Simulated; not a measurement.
# Au, PBE: a self-consistent calculation at fixed positions

Program: an electronic-structure code (development build), plane waves with its own PAW datasets. The system is an isolated atom, molecule or cluster in a periodic box.

## Input

Lengths are in Å, energies in eV and positions fractional. Keys for the starting density, mixing and convergence are left out.

```yaml
crystal:
  lattice:
    - [5.286734, 0.0, 0.0]
    - [0.0, 8.569721, 0.0]
    - [0.0, 0.0, 9.449983]
  atoms:
    - { symbol: Au, position: [0.651515, 0.49735, 0.959606] }
kpoints:
  mp_grid: { grid: [1, 1, 1], shift: [0.0, 0.0, 0.0] }
magnetization:
  spin_polarized: false
scf:
  occupations: { method: fermi_dirac }
  lower_state_search: "off"
hamiltonian:
  pseudopotentials: { kind: paw }
  xc: pbe
basis:
  ecutwfc: 420
```

## Result

- Free energy: -13146.4181 eV per cell, -13146.4181 eV per atom (its zero depends on the PAW datasets)
- Energy extrapolated to zero smearing: -13146.3486 eV per cell
- Valence electrons: 19
- k-points at the start of the run: 1
- Spin: not polarised

Electrons near each atom are the smooth valence density's integral over a sphere (radii in Å: Au 1.40). The spheres may overlap, only waves up to 11 Å⁻¹ are summed, and the values aren't ionic charges.

| Atom | Electrons |
|---|---|
| Au 1 | 17.53 |

Long-wave Fourier components of the smooth valence density, as its integral over the cell times exp(-iG·r), in electrons:

| h k l | d, Å | Re | Im |
|---|---|---|---|
| 0 0 1 | 9.450 | 17.4 | 4.52 |
| 0 1 0 | 8.570 | -17.8 | -0.30 |
| 0 1 1 | 6.348 | -16.3 | -4.51 |
| 0 1 -1 | 6.348 | -16.4 | 3.97 |
| 1 0 0 | 5.287 | -9.29 | 13.1 |
| 0 0 2 | 4.725 | 13.5 | 7.52 |
| 1 0 1 | 4.614 | -11.7 | 9.81 |
| 1 0 -1 | 4.614 | -5.45 | 14.3 |
| 1 1 0 | 4.499 | 8.96 | -12.2 |
| 1 -1 0 | 4.499 | 8.56 | -12.5 |
| 0 2 0 | 4.285 | 14.8 | 0.49 |
| 0 1 2 | 4.138 | -12.6 | -7.30 |
| 0 1 -2 | 4.138 | -12.9 | 6.88 |
| 1 1 1 | 4.062 | 11.2 | -9.08 |

This state isn't known to be the ground state.
